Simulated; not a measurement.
# Sc4Cu4, r2SCAN: a self-consistent calculation at fixed positions

Program: an electronic-structure code (development build), plane waves with its own PAW datasets. The cell is strained, with displaced atoms. It was generated, and needn't be a real material.

## Input

Lengths are in Å, energies in eV and positions fractional. Keys for the starting density, mixing and convergence are left out.

```yaml
crystal:
  lattice:
    - [3.330202, 0.118786, -3.298782]
    - [0.203599, 6.31253, -0.033973]
    - [3.290108, 0.084813, 3.258689]
  atoms:
    - { symbol: Sc, position: [0.997034, 0.255119, 0.518776] }
    - { symbol: Sc, position: [0.006539, 0.778523, 0.497806] }
    - { symbol: Sc, position: [0.52965, 0.255635, 0.012615] }
    - { symbol: Sc, position: [0.533147, 0.775643, 0.001604] }
    - { symbol: Cu, position: [0.01241, 0.009373, 0.994182] }
    - { symbol: Cu, position: [0.019376, 0.509209, 0.980044] }
    - { symbol: Cu, position: [0.486042, 0.997845, 0.497224] }
    - { symbol: Cu, position: [0.49041, 0.496262, 0.457355] }
kpoints:
  mp_grid: { grid: [4, 3, 4], shift: [0.5, 0.5, 0.5] }
magnetization:
  spin_polarized: false
scf:
  occupations: { method: fermi_dirac }
  lower_state_search: "off"
hamiltonian:
  pseudopotentials: { kind: paw }
  xc: r2scan
basis:
  ecutwfc: 500
```

## Result

- Free energy: -35089.2339 eV per cell, -4386.1542 eV per atom (its zero depends on the PAW datasets)
- Energy extrapolated to zero smearing: -35089.1550 eV per cell
- Valence electrons: 120
- k-points at the start of the run: 24
- Spin: not polarised

Electrons near each atom are the smooth valence density's integral over a sphere (radii in Å: Sc 1.40, Cu 1.40). The spheres may overlap, only waves up to 11 Å⁻¹ are summed, and the values aren't ionic charges.

| Atom | Electrons |
|---|---|
| Sc 1 | 9.52 |
| Sc 2 | 9.54 |
| Sc 3 | 9.53 |
| Sc 4 | 9.54 |
| Cu 5 | 18.68 |
| Cu 6 | 18.56 |
| Cu 7 | 18.68 |
| Cu 8 | 18.57 |

Long-wave Fourier components of the smooth valence density, as its integral over the cell times exp(-iG·r), in electrons:

| h k l | d, Å | Re | Im |
|---|---|---|---|
| 0 1 0 | 6.303 | 2.55 | -0.46 |
| 1 0 0 | 4.683 | 0.24 | -2.75 |
| 0 0 1 | 4.628 | 0.50 | -1.92 |
| 1 1 0 | 3.855 | 0.62 | 0.54 |
| 0 1 1 | 3.798 | -0.33 | 2.63 |
| 1 -1 0 | 3.669 | -0.06 | 0.25 |
| 0 1 -1 | 3.666 | -0.89 | -2.37 |
| 1 0 1 | 3.305 | 33.3 | 10.1 |
| 1 0 -1 | 3.278 | 33.1 | -6.04 |
| 0 2 0 | 3.151 | 34.2 | 2.91 |
| 1 1 1 | 3.006 | -0.19 | -3.74 |
| 1 1 -1 | 2.921 | -2.70 | 6.18 |
| 1 -1 -1 | 2.897 | 0.65 | 6.08 |
| 1 -1 1 | 2.854 | -1.71 | -3.52 |

This state isn't known to be the ground state.
